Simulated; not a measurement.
# In4Nb10Si2, r2SCAN: a self-consistent calculation at fixed positions

Program: an electronic-structure code (development build), plane waves with its own PAW datasets. The cell is a known structure type with other elements put in, at an estimated volume. It was generated, and needn't be a real material.

## Input

Lengths are in Å, energies in eV and positions fractional. Keys for the starting density, mixing and convergence are left out.

```yaml
crystal:
  lattice:
    - [0.0, 0.0, 5.170145]
    - [5.303474, -5.303474, 2.585073]
    - [5.303474, 5.303474, -2.585073]
  atoms:
    - { symbol: In, position: [0.6683, 0.5, 0.8366] }
    - { symbol: In, position: [0.1683, 0.1634, 0.5] }
    - { symbol: In, position: [0.3317, 0.5, 0.1634] }
    - { symbol: In, position: [0.8317, 0.8366, 0.5] }
    - { symbol: Nb, position: [0.21346, 0.85692, 0.28384] }
    - { symbol: Nb, position: [0.07038, 0.71616, 0.85692] }
    - { symbol: Nb, position: [0.78654, 0.14308, 0.71616] }
    - { symbol: Nb, position: [0.92962, 0.28384, 0.14308] }
    - { symbol: Nb, position: [0.28654, 0.28384, 0.85692] }
    - { symbol: Nb, position: [0.42962, 0.85692, 0.71616] }
    - { symbol: Nb, position: [0.71346, 0.71616, 0.14308] }
    - { symbol: Nb, position: [0.57038, 0.14308, 0.28384] }
    - { symbol: Nb, position: [0.75, 0.5, 0.5] }
    - { symbol: Nb, position: [0.25, 0.5, 0.5] }
    - { symbol: Si, position: [0.25, 0.0, 0.0] }
    - { symbol: Si, position: [0.75, 0.0, 0.0] }
kpoints:
  mp_grid: { grid: [4, 3, 3], shift: [0.0, 0.5, 0.5] }
magnetization:
  spin_polarized: false
scf:
  occupations: { method: methfessel_paxton, width: 0.076 }
  lower_state_search: "off"
hamiltonian:
  pseudopotentials: { kind: paw }
  xc: r2scan
basis:
  ecutwfc: 500
```

## Result

- Free energy: -69365.7850 eV per cell, -4335.3616 eV per atom (its zero depends on the PAW datasets)
- Energy extrapolated to zero smearing: -69365.7842 eV per cell
- Valence electrons: 190
- k-points at the start of the run: 14
- Spin: not polarised

Electrons near each atom are the smooth valence density's integral over a sphere (radii in Å: In 1.40, Nb 1.40, Si 1.40). The spheres may overlap, only waves up to 11 Å⁻¹ are summed, and the values aren't ionic charges.

| Atom | Electrons |
|---|---|
| In 1 | 11.90 |
| In 2 | 11.90 |
| In 3 | 11.90 |
| In 4 | 11.90 |
| Nb 5 | 11.27 |
| Nb 6 | 11.27 |
| Nb 7 | 11.27 |
| Nb 8 | 11.27 |
| Nb 9 | 11.27 |
| Nb 10 | 11.27 |
| Nb 11 | 11.27 |
| Nb 12 | 11.27 |
| Nb 13 | 11.44 |
| Nb 14 | 11.44 |
| Si 15 | 3.78 |
| Si 16 | 3.78 |

Long-wave Fourier components of the smooth valence density, as its integral over the cell times exp(-iG·r), in electrons:

| h k l | d, Å | Re | Im |
|---|---|---|---|
| 0 0 1 | 7.500 | -8.87 | 0.00 |
| 0 1 0 | 7.500 | -8.87 | 0.00 |
| 0 1 1 | 5.303 | -6.87 | 0.00 |
| 0 1 -1 | 5.303 | -6.87 | 0.00 |
| 0 0 2 | 3.750 | -8.36 | 0.00 |
| 0 2 0 | 3.750 | -8.36 | 0.00 |
| 1 0 1 | 3.495 | -7.86 | 0.00 |
| 1 0 -2 | 3.495 | 7.86 | 0.00 |
| 1 1 1 | 3.495 | 7.86 | 0.00 |
| 1 1 -2 | 3.495 | -7.86 | 0.00 |
| 1 2 -1 | 3.495 | 7.86 | 0.00 |
| 1 -1 0 | 3.495 | 7.86 | 0.00 |
| 1 -1 -1 | 3.495 | -7.86 | 0.00 |
| 1 2 0 | 3.495 | -7.86 | 0.00 |

This state isn't known to be the ground state.
